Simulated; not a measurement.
# Se4N4C4Ca2, a composed functional: a self-consistent calculation at fixed positions

Program: an electronic-structure code (development build), plane waves with its own PAW datasets. The cell is a known structure type with other elements put in, then strained and with its atoms displaced. It was generated, and needn't be a real material.

## Input

Lengths are in Å, energies in eV and positions fractional. Keys for the starting density, mixing and convergence are left out.

```yaml
crystal:
  lattice:
    - [5.112531, 3.296078, 0.015572]
    - [5.179421, -3.396215, -0.129551]
    - [0.213841, -0.178983, -7.820513]
  atoms:
    - { symbol: Se, position: [0.74824, 0.842697, 0.324965] }
    - { symbol: Se, position: [0.145556, 0.265515, 0.158754] }
    - { symbol: Se, position: [0.261782, 0.152782, 0.687509] }
    - { symbol: Se, position: [0.854174, 0.750967, 0.823216] }
    - { symbol: "N", position: [0.761564, 0.354084, 0.545693] }
    - { symbol: "N", position: [0.649987, 0.230315, 0.942192] }
    - { symbol: "N", position: [0.206898, 0.662115, 0.446747] }
    - { symbol: "N", position: [0.314097, 0.793939, 0.053559] }
    - { symbol: C, position: [0.993456, 0.251481, 0.616625] }
    - { symbol: C, position: [0.731307, 0.039575, 0.900108] }
    - { symbol: C, position: [0.01388, 0.760415, 0.403115] }
    - { symbol: C, position: [0.260816, 0.969154, 0.107291] }
    - { symbol: Ca, position: [0.593334, 0.409663, 0.247635] }
    - { symbol: Ca, position: [0.415114, 0.585232, 0.738476] }
kpoints:
  mp_grid: { grid: [3, 3, 3], shift: [0.5, 0.5, 0.5] }
magnetization:
  spin_polarized: false
scf:
  occupations: { method: fermi_dirac }
  lower_state_search: "off"
hamiltonian:
  pseudopotentials: { kind: paw }
  xc: { exchange: { slater: 0.24, pbe: 0.76 }, correlation: pbe }
basis:
  ecutwfc: 420
```

## Result

- Free energy: -27870.0641 eV per cell, -1990.7189 eV per atom (its zero depends on the PAW datasets)
- Energy extrapolated to zero smearing: -27870.0641 eV per cell
- Valence electrons: 120
- k-points at the start of the run: 14
- Spin: not polarised

Electrons near each atom are the smooth valence density's integral over a sphere (radii in Å: Se 1.40, N 1.02, C 1.06, Ca 1.40). The spheres may overlap, only waves up to 11 Å⁻¹ are summed, and the values aren't ionic charges.

| Atom | Electrons |
|---|---|
| Se 1 | 15.66 |
| Se 2 | 15.36 |
| Se 3 | 15.65 |
| Se 4 | 15.29 |
| N 5 | 4.88 |
| N 6 | 5.39 |
| N 7 | 5.45 |
| N 8 | 5.48 |
| C 9 | 4.39 |
| C 10 | 4.84 |
| C 11 | 5.26 |
| C 12 | 5.06 |
| Ca 13 | 8.30 |
| Ca 14 | 8.33 |

Long-wave Fourier components of the smooth valence density, as its integral over the cell times exp(-iG·r), in electrons:

| h k l | d, Å | Re | Im |
|---|---|---|---|
| 0 0 1 | 7.812 | 1.67 | 1.37 |
| 0 1 0 | 5.653 | 4.30 | 0.01 |
| 1 0 0 | 5.559 | 5.71 | -0.01 |
| 1 1 0 | 5.142 | -16.3 | 1.93 |
| 0 1 1 | 4.711 | 3.02 | -2.08 |
| 1 0 -1 | 4.565 | -6.14 | -1.25 |
| 1 0 1 | 4.495 | 2.87 | -3.17 |
| 0 1 -1 | 4.458 | 5.32 | -4.17 |
| 1 1 1 | 4.372 | -1.99 | -1.72 |
| 1 1 -1 | 4.222 | -0.70 | -0.35 |
| 0 0 2 | 3.906 | -26.6 | -1.03 |
| 1 -1 0 | 3.343 | 26.7 | -2.51 |
| 0 1 2 | 3.304 | -35.2 | 1.71 |
| 1 0 -2 | 3.221 | 39.7 | -1.08 |

This state isn't known to be the ground state.
